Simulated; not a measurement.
# O12Sr4Ge4, PBE: a self-consistent calculation at fixed positions

Program: an electronic-structure code (development build), plane waves with its own PAW datasets. The cell is a slab in vacuum. It was generated, and needn't be a real material.

## Input

Lengths are in Å, energies in eV and positions fractional. Keys for the starting density, mixing and convergence are left out.

```yaml
crystal:
  lattice:
    - [4.300354, 0.0, 0.0]
    - [-0.113185, 3.987731, 0.0]
    - [0.0, 0.0, 31.53692186]
  atoms:
    - { symbol: O, position: [0.511947, 0.464338, 0.33917106] }
    - { symbol: O, position: [0.540995, 0.454221, 0.46782009] }
    - { symbol: O, position: [0.578394, 0.415655, 0.5956607] }
    - { symbol: O, position: [0.595839, 0.408741, 0.72310966] }
    - { symbol: O, position: [0.029503, 0.489144, 0.27626009] }
    - { symbol: O, position: [0.033982, 0.457094, 0.40363606] }
    - { symbol: O, position: [0.072383, 0.42998, 0.53261944] }
    - { symbol: O, position: [0.08617, 0.409937, 0.6563034] }
    - { symbol: O, position: [0.496689, 0.983704, 0.27702298] }
    - { symbol: O, position: [0.522171, 0.970079, 0.4035513] }
    - { symbol: O, position: [0.555728, 0.934452, 0.53076559] }
    - { symbol: O, position: [0.59123, 0.911297, 0.65761256] }
    - { symbol: Sr, position: [0.03031, 0.962561, 0.33793176] }
    - { symbol: Sr, position: [0.026956, 0.948251, 0.4664552] }
    - { symbol: Sr, position: [0.066101, 0.925461, 0.59416867] }
    - { symbol: Sr, position: [0.096808, 0.898779, 0.72386863] }
    - { symbol: Ge, position: [0.502497, 0.492019, 0.27613137] }
    - { symbol: Ge, position: [0.526389, 0.465031, 0.40317456] }
    - { symbol: Ge, position: [0.567195, 0.431664, 0.53075146] }
    - { symbol: Ge, position: [0.570393, 0.408612, 0.65773107] }
kpoints:
  mp_grid: { grid: [4, 5, 1], shift: [0.0, 0.5, 0.0] }
magnetization:
  spin_polarized: false
scf:
  occupations: { method: fermi_dirac }
hamiltonian:
  pseudopotentials: { kind: paw }
  xc: pbe
basis:
  ecutwfc: 420
efield:
  axis: 3
  dipole_correction: true
```

## Result

- Free energy: -38173.2732 eV per cell, -1908.6637 eV per atom (its zero depends on the PAW datasets)
- Energy extrapolated to zero smearing: -38173.2183 eV per cell
- Valence electrons: 168
- k-points at the start of the run: 11
- Spin: not polarised

Electrons near each atom are the smooth valence density's integral over a sphere (radii in Å: O 0.95, Sr 1.40, Ge 1.40). The spheres may overlap, only waves up to 11 Å⁻¹ are summed, and the values aren't ionic charges.

| Atom | Electrons |
|---|---|
| O 1 | 5.64 |
| O 2 | 5.64 |
| O 3 | 5.64 |
| O 4 | 5.52 |
| O 5 | 5.50 |
| O 6 | 5.58 |
| O 7 | 5.58 |
| O 8 | 5.58 |
| O 9 | 5.57 |
| O 10 | 5.64 |
| O 11 | 5.64 |
| O 12 | 5.64 |
| Sr 13 | 7.96 |
| Sr 14 | 7.96 |
| Sr 15 | 7.97 |
| Sr 16 | 7.92 |
| Ge 17 | 13.00 |
| Ge 18 | 13.15 |
| Ge 19 | 13.18 |
| Ge 20 | 13.24 |

Long-wave Fourier components of the smooth valence density, as its integral over the cell times exp(-iG·r), in electrons:

| h k l | d, Å | Re | Im |
|---|---|---|---|
| 0 0 1 | 31.537 | -105 | -5.84 |
| 0 0 2 | 15.768 | -3.35 | -0.41 |
| 0 0 3 | 10.512 | 35.4 | 7.37 |
| 0 0 4 | 7.884 | 3.18 | -0.21 |
| 0 0 5 | 6.307 | -21.2 | -9.56 |
| 0 0 6 | 5.256 | -4.19 | -0.98 |
| 0 0 7 | 4.505 | 15.7 | 27.3 |
| 1 0 0 | 4.299 | -38.0 | 8.18 |
| 1 0 1 | 4.259 | 18.4 | -0.24 |
| 1 0 -1 | 4.259 | 28.5 | -14.3 |
| 1 0 2 | 4.147 | 6.67 | 3.11 |
| 1 0 -2 | 4.147 | -3.76 | 5.13 |
| 0 1 0 | 3.988 | -36.7 | -12.0 |
| 1 0 3 | 3.979 | -9.37 | -5.94 |

This state isn't known to be the ground state.
